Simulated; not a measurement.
# Li4S2O8, a composed functional: a self-consistent calculation at fixed positions

Program: an electronic-structure code (development build), plane waves with its own PAW datasets. The cell matches entry 1544345 of the Crystallography Open Database, at 1.035 times its volume per atom.

## Input

Lengths are in Å, energies in eV and positions fractional. Keys for the starting density, mixing and convergence are left out.

```yaml
crystal:
  lattice:
    - [2.703041, 4.011324, 0.0]
    - [2.703041, -4.011324, 0.0]
    - [0.0, 0.0, -6.097872]
  atoms:
    - { symbol: Li, position: [0.5, 0.5, 0.0] }
    - { symbol: Li, position: [0.5, 0.5, 0.5] }
    - { symbol: Li, position: [0.195, 0.805, 0.75] }
    - { symbol: Li, position: [0.805, 0.195, 0.25] }
    - { symbol: S, position: [0.857, 0.143, 0.75] }
    - { symbol: S, position: [0.143, 0.857, 0.25] }
    - { symbol: O, position: [0.246, 0.754, 0.4425] }
    - { symbol: O, position: [0.754, 0.246, 0.9425] }
    - { symbol: O, position: [0.754, 0.246, 0.5575] }
    - { symbol: O, position: [0.246, 0.754, 0.0575] }
    - { symbol: O, position: [0.7354, 0.8134, 0.75] }
    - { symbol: O, position: [0.2646, 0.1866, 0.25] }
    - { symbol: O, position: [0.8134, 0.7354, 0.25] }
    - { symbol: O, position: [0.1866, 0.2646, 0.75] }
kpoints:
  mp_grid: { grid: [4, 4, 3], shift: [0.0, 0.0, 0.0] }
magnetization:
  spin_polarized: false
scf:
  occupations: { method: fermi_dirac }
  lower_state_search: "off"
hamiltonian:
  pseudopotentials: { kind: paw }
  xc: { exchange: r2scan, correlation: pbe }
basis:
  ecutwfc: 500
```

## Result

- Free energy: -7188.5592 eV per cell, -513.4685 eV per atom (its zero depends on the PAW datasets)
- Energy extrapolated to zero smearing: -7188.5592 eV per cell
- Valence electrons: 72
- k-points at the start of the run: 14
- Spin: not polarised

Electrons near each atom are the smooth valence density's integral over a sphere (radii in Å: Li 1.40, S 1.32, O 0.95). The spheres may overlap, only waves up to 11 Å⁻¹ are summed, and the values aren't ionic charges.

| Atom | Electrons |
|---|---|
| Li 1 | 3.12 |
| Li 2 | 3.12 |
| Li 3 | 3.24 |
| Li 4 | 3.24 |
| S 5 | 10.66 |
| S 6 | 10.66 |
| O 7 | 6.10 |
| O 8 | 6.10 |
| O 9 | 6.10 |
| O 10 | 6.10 |
| O 11 | 6.02 |
| O 12 | 6.02 |
| O 13 | 6.02 |
| O 14 | 6.02 |

Long-wave Fourier components of the smooth valence density, as the integral over the cell of the density times exp(-iG·r), in electrons:

| h k l | d, Å | Re | Im |
|---|---|---|---|
| 0 1 0 | 4.483 | 5.34 | 0.00 |
| 1 0 0 | 4.483 | 5.34 | 0.00 |
| 1 -1 0 | 4.011 | -2.93 | 0.00 |
| 0 1 1 | 3.612 | 8.57 | 0.00 |
| 0 1 -1 | 3.612 | -8.57 | 0.00 |
| 1 0 1 | 3.612 | -8.57 | 0.00 |
| 1 0 -1 | 3.612 | 8.57 | 0.00 |
| 1 -1 1 | 3.351 | -12.0 | 0.00 |
| 1 -1 -1 | 3.351 | 12.0 | 0.00 |
| 0 0 2 | 3.049 | -8.82 | 0.00 |
| 1 1 0 | 2.703 | 11.3 | 0.00 |
| 0 1 2 | 2.521 | -8.57 | 0.00 |
| 0 1 -2 | 2.521 | -8.57 | 0.00 |
| 1 0 2 | 2.521 | -8.57 | 0.00 |

This state isn't known to be the ground state.
